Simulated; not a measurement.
# CoF3Na, PBE: a self-consistent calculation at fixed positions

Program: an electronic-structure code (development build), plane waves with its own PAW datasets. The cell is a known structure type with other elements put in, at an estimated volume. It was generated, and needn't be a real material.

## Input

Lengths are in Å, energies in eV and positions fractional. Keys for the starting density, mixing and convergence are left out.

```yaml
crystal:
  lattice:
    - [4.20945554, 0.0, 0.0]
    - [0.0, 4.20945554, 0.0]
    - [0.0, 0.0, 4.20945554]
  atoms:
    - { symbol: Co, position: [0.0, 0.0, 0.0], spin: 3.0 }
    - { symbol: F, position: [0.5, 0.0, 0.0] }
    - { symbol: F, position: [0.0, 0.5, 0.0] }
    - { symbol: F, position: [0.0, 0.0, 0.5] }
    - { symbol: Na, position: [0.5, 0.5, 0.5] }
kpoints:
  mp_grid: { grid: [4, 4, 4], shift: [0.5, 0.5, 0.5] }
magnetization:
  spin_polarized: true
scf:
  occupations: { method: fermi_dirac, width: 0.0257 }
hamiltonian:
  pseudopotentials: { kind: paw }
  xc: pbe
basis:
  ecutwfc: 420
```

## Result

- Free energy: -9039.4590 eV per cell, -1807.8918 eV per atom (its zero depends on the PAW datasets)
- Energy extrapolated to zero smearing: -9039.4590 eV per cell
- Valence electrons: 47
- k-points at the start of the run: 32 (the crystal's symmetry wasn't imposed)
- Spin: collinear
- Total spin moment of the cell: about 3.0 μB

Electrons near each atom are the smooth valence density's integral over a sphere (radii in Å: Co 1.39, F 0.96, Na 1.40). The spheres may overlap, only waves up to 11 Å⁻¹ are summed, and the values aren't ionic charges. The spin moments are the program's own, from other spheres that don't overlap.

| Atom | Electrons | Spin moment, μB |
|---|---|---|
| Co 1 | 16.18 | 2.60 |
| F 2 | 6.68 | 0.07 |
| F 3 | 6.68 | 0.07 |
| F 4 | 6.68 | 0.07 |
| Na 5 | 8.07 | 0.00 |

Long-wave Fourier components of the smooth valence density, as the integral over the cell of the density times exp(-iG·r), in electrons:

| h k l | d, Å | Re | Im |
|---|---|---|---|
| 0 0 1 | 4.210 | 13.0 | 0.00 |
| 0 1 0 | 4.210 | 13.0 | 0.00 |
| 1 0 0 | 4.210 | 13.0 | 0.00 |
| 0 1 1 | 2.977 | 13.5 | 0.00 |
| 0 1 -1 | 2.977 | 13.4 | 0.00 |
| 1 0 1 | 2.977 | 13.5 | 0.00 |
| 1 0 -1 | 2.977 | 13.4 | 0.00 |
| 1 1 0 | 2.977 | 13.5 | 0.00 |
| 1 -1 0 | 2.977 | 13.4 | 0.00 |
| 1 1 1 | 2.430 | -9.30 | 0.00 |
| 1 1 -1 | 2.430 | -9.33 | 0.00 |
| 1 -1 1 | 2.430 | -9.33 | 0.00 |
| 1 -1 -1 | 2.430 | -9.33 | 0.00 |
| 0 0 2 | 2.105 | 28.1 | 0.00 |

This state isn't known to be the ground state.
